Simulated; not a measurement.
# AgKNa2O2, r2SCAN: a self-consistent calculation at fixed positions

Program: an electronic-structure code (development build), plane waves with its own PAW datasets. The cell is a known structure type with other elements put in, at an estimated volume. It was generated, and needn't be a real material.

## Input

Lengths are in Å, energies in eV and positions fractional. Keys for the starting density, mixing and convergence are left out.

```yaml
crystal:
  lattice:
    - [0.0, 4.479028, 0.0]
    - [4.479028, 0.0, 0.0]
    - [2.239514, 2.239514, -5.636827]
  atoms:
    - { symbol: Ag, position: [0.0, 0.0, 0.0] }
    - { symbol: K, position: [0.581, 0.581, 0.838] }
    - { symbol: Na, position: [0.266, 0.766, 0.468] }
    - { symbol: Na, position: [0.766, 0.266, 0.468] }
    - { symbol: O, position: [0.833, 0.833, 0.334] }
    - { symbol: O, position: [0.159, 0.159, 0.682] }
kpoints:
  mp_grid: { grid: [4, 4, 3], shift: [0.0, 0.0, 0.5] }
magnetization:
  spin_polarized: false
scf:
  occupations: { method: fermi_dirac }
  lower_state_search: "off"
hamiltonian:
  pseudopotentials: { kind: paw }
  xc: r2scan
basis:
  ecutwfc: 500
```

## Result

- Free energy: -13261.4262 eV per cell, -2210.2377 eV per atom (its zero depends on the PAW datasets)
- Energy extrapolated to zero smearing: -13261.4262 eV per cell
- Valence electrons: 58
- k-points at the start of the run: 17
- Spin: not polarised

Electrons near each atom are the smooth valence density's integral over a sphere (radii in Å: Ag 1.40, K 1.40, Na 1.40, O 0.95). The spheres may overlap, only waves up to 11 Å⁻¹ are summed, and the values aren't ionic charges.

| Atom | Electrons |
|---|---|
| Ag 1 | 18.87 |
| K 2 | 7.84 |
| Na 3 | 8.35 |
| Na 4 | 8.35 |
| O 5 | 5.69 |
| O 6 | 5.71 |

Long-wave Fourier components of the smooth valence density, as its integral over the cell times exp(-iG·r), in electrons:

| h k l | d, Å | Re | Im |
|---|---|---|---|
| 0 0 1 | 5.637 | -0.49 | 3.26 |
| 0 1 0 | 4.162 | 15.2 | 3.27 |
| 0 1 1 | 4.162 | 15.2 | -3.27 |
| 1 0 0 | 4.162 | 15.2 | 3.27 |
| 1 0 1 | 4.162 | 15.2 | -3.27 |
| 1 1 1 | 3.167 | 14.1 | 0.00 |
| 1 -1 0 | 3.167 | 14.1 | 0.00 |
| 0 1 2 | 2.879 | 3.13 | -4.19 |
| 0 1 -1 | 2.879 | 3.13 | 4.19 |
| 1 0 2 | 2.879 | 3.13 | -4.19 |
| 1 0 -1 | 2.879 | 3.13 | 4.19 |
| 0 0 2 | 2.818 | 17.1 | 9.90 |
| 1 1 0 | 2.761 | 22.8 | -6.75 |
| 1 1 2 | 2.761 | 22.8 | 6.75 |

This state isn't known to be the ground state.
